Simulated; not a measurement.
# Be9O9, LDA +U: a self-consistent calculation at fixed positions

Program: an electronic-structure code (development build), plane waves with its own PAW datasets. The cell is a slab in vacuum. It was generated, and needn't be a real material.

## Input

Lengths are in Å, energies in eV and positions fractional. Keys for the starting density, mixing and convergence are left out.

```yaml
crystal:
  lattice:
    - [8.14360624, 0.0, 0.0]
    - [-4.07180312, 7.05256988, 0.0]
    - [0.0, 0.0, 12.0]
  atoms:
    - { symbol: Be, position: [0.010048551, 0.005024275, 0.5] }
    - { symbol: Be, position: [0.0, 0.333333333, 0.5] }
    - { symbol: Be, position: [0.0, 0.666666667, 0.5] }
    - { symbol: Be, position: [0.333333333, 0.0, 0.5] }
    - { symbol: Be, position: [0.333333333, 0.333333333, 0.5] }
    - { symbol: Be, position: [0.333333333, 0.666666667, 0.5] }
    - { symbol: Be, position: [0.661642391, 0.005024275, 0.5] }
    - { symbol: Be, position: [0.666666667, 0.333333333, 0.5] }
    - { symbol: Be, position: [0.661642391, 0.656618116, 0.5] }
    - { symbol: O, position: [0.111111111, 0.222222222, 0.5] }
    - { symbol: O, position: [0.111111111, 0.555555556, 0.5] }
    - { symbol: O, position: [0.111111111, 0.888888889, 0.5] }
    - { symbol: O, position: [0.444444444, 0.222222222, 0.5] }
    - { symbol: O, position: [0.444444444, 0.555555556, 0.5] }
    - { symbol: O, position: [0.444444444, 0.888888889, 0.5] }
    - { symbol: O, position: [0.777777778, 0.222222222, 0.5] }
    - { symbol: O, position: [0.777777778, 0.555555556, 0.5] }
    - { symbol: O, position: [0.777777778, 0.888888889, 0.5], spin: 1.0 }
kpoints:
  mp_grid: { grid: [3, 3, 1], shift: [0.0, 0.0, 0.0] }
magnetization:
  spin_polarized: true
scf:
  occupations: { method: gaussian, width: 0.012 }
hamiltonian:
  pseudopotentials: { kind: paw }
  xc: lda
  hubbard:
    projectors: all-electron-ortho-atomic
    sites: [{ species: O, l: p, u_eff: 7.28 }]
basis:
  ecutwfc: 420
total_charge: 1
```

## Result

- Free energy: -5797.6136 eV per cell, -322.0896 eV per atom (its zero depends on the PAW datasets)
- Energy extrapolated to zero smearing: -5797.6136 eV per cell
- Valence electrons: 71
- k-points at the start of the run: 3
- Spin: collinear
- Total spin moment of the cell: about 1.0 μB

Electrons near each atom are the smooth valence density's integral over a sphere (radii in Å: Be 1.31, O 0.95). The spheres may overlap, only waves up to 11 Å⁻¹ are summed, and the values aren't ionic charges. The spin moments are the program's own, from other spheres that don't overlap.

| Atom | Electrons | Spin moment, μB |
|---|---|---|
| Be 1 | 4.35 | 0.00 |
| Be 2 | 4.34 | 0.00 |
| Be 3 | 4.34 | 0.00 |
| Be 4 | 4.33 | 0.00 |
| Be 5 | 4.33 | 0.00 |
| Be 6 | 4.34 | 0.00 |
| Be 7 | 4.35 | 0.00 |
| Be 8 | 4.33 | 0.00 |
| Be 9 | 4.35 | 0.00 |
| O 10 | 5.94 | 0.00 |
| O 11 | 5.93 | 0.00 |
| O 12 | 5.94 | 0.00 |
| O 13 | 5.93 | 0.00 |
| O 14 | 5.94 | 0.00 |
| O 15 | 5.94 | 0.00 |
| O 16 | 5.94 | 0.00 |
| O 17 | 5.94 | 0.00 |
| O 18 | 5.57 | 0.68 |

Long-wave Fourier components of the smooth valence density, as its integral over the cell times exp(-iG·r), in electrons:

| h k l | d, Å | Re | Im |
|---|---|---|---|
| 0 0 1 | 12.000 | -68.9 | 0.00 |
| 0 1 0 | 7.053 | -0.45 | -0.44 |
| 1 0 0 | 7.053 | -0.15 | -0.61 |
| 1 -1 0 | 7.053 | -0.45 | -0.44 |
| 0 1 1 | 6.080 | 0.41 | 0.40 |
| 0 1 -1 | 6.080 | 0.41 | 0.40 |
| 1 0 1 | 6.080 | 0.14 | 0.56 |
| 1 0 -1 | 6.080 | 0.14 | 0.56 |
| 1 -1 1 | 6.080 | 0.41 | 0.40 |
| 1 -1 -1 | 6.080 | 0.41 | 0.40 |
| 0 0 2 | 6.000 | 63.2 | 0.00 |
| 0 1 2 | 4.570 | -0.30 | -0.30 |
| 0 1 -2 | 4.570 | -0.30 | -0.30 |
| 1 0 2 | 4.570 | -0.11 | -0.41 |

This state isn't known to be the ground state.
